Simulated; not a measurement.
# O8V2Gd2, PBE: a self-consistent calculation at fixed positions

Program: an electronic-structure code (development build), plane waves with its own PAW datasets. The cell matches entry 1527824 of the Crystallography Open Database, at 1.048 times its volume per atom.

## Input

Lengths are in Å, energies in eV and positions fractional. Keys for the starting density, mixing and convergence are left out.

```yaml
crystal:
  lattice:
    - [-3.65146, 3.65146, 3.214707]
    - [3.65146, -3.65146, 3.214707]
    - [3.65146, 3.65146, -3.214707]
  atoms:
    - { symbol: O, position: [0.54, 0.35, 0.19] }
    - { symbol: O, position: [0.1, 0.41, 0.31] }
    - { symbol: O, position: [0.16, 0.35, 0.81] }
    - { symbol: O, position: [0.1, 0.79, 0.69] }
    - { symbol: O, position: [0.21, 0.9, 0.31] }
    - { symbol: O, position: [0.65, 0.46, 0.81] }
    - { symbol: O, position: [0.59, 0.9, 0.69] }
    - { symbol: O, position: [0.65, 0.84, 0.19] }
    - { symbol: V, position: [0.5, 0.5, 0.0] }
    - { symbol: V, position: [0.25, 0.75, 0.5] }
    - { symbol: Gd, position: [0.0, 0.0, 0.0] }
    - { symbol: Gd, position: [0.75, 0.25, 0.5] }
kpoints:
  mp_grid: { grid: [4, 4, 4], shift: [0.5, 0.5, 0.5] }
magnetization:
  spin_polarized: false
scf:
  occupations: { method: fermi_dirac }
  lower_state_search: "off"
hamiltonian:
  pseudopotentials: { kind: paw }
  xc: pbe
basis:
  ecutwfc: 420
```

## Result

- Free energy: -29028.7249 eV per cell, -2419.0604 eV per atom (its zero depends on the PAW datasets)
- Energy extrapolated to zero smearing: -29027.8349 eV per cell
- Valence electrons: 110
- k-points at the start of the run: 11
- Spin: not polarised

Electrons near each atom are the smooth valence density's integral over a sphere (radii in Å: O 0.95, V 1.40, Gd 1.40). The spheres may overlap, only waves up to 11 Å⁻¹ are summed, and the values aren't ionic charges.

| Atom | Electrons |
|---|---|
| O 1 | 5.73 |
| O 2 | 5.73 |
| O 3 | 5.73 |
| O 4 | 5.73 |
| O 5 | 5.73 |
| O 6 | 5.73 |
| O 7 | 5.73 |
| O 8 | 5.73 |
| V 9 | 15.16 |
| V 10 | 15.16 |
| Gd 11 | 15.70 |
| Gd 12 | 15.70 |

Long-wave Fourier components of the smooth valence density, as its integral over the cell times exp(-iG·r), in electrons:

| h k l | d, Å | Re | Im |
|---|---|---|---|
| 0 1 0 | 4.826 | 0.30 | -0.30 |
| 0 1 -1 | 4.826 | 0.30 | 0.30 |
| 1 0 0 | 4.826 | 0.30 | 0.30 |
| 1 0 -1 | 4.826 | 0.30 | -0.30 |
| 1 -1 1 | 3.651 | 47.8 | 0.00 |
| 1 -1 -1 | 3.651 | 47.8 | 0.00 |
| 0 1 1 | 2.912 | -3.75 | -3.75 |
| 0 1 -2 | 2.912 | -3.75 | 3.75 |
| 1 0 1 | 2.912 | -3.75 | 3.75 |
| 1 0 -2 | 2.912 | -3.75 | -3.75 |
| 1 -2 0 | 2.912 | -3.75 | 3.75 |
| 1 -2 1 | 2.912 | -3.75 | -3.75 |
| 2 -1 0 | 2.912 | -3.75 | 3.75 |
| 2 -1 -1 | 2.912 | -3.75 | -3.75 |

This state isn't known to be the ground state.
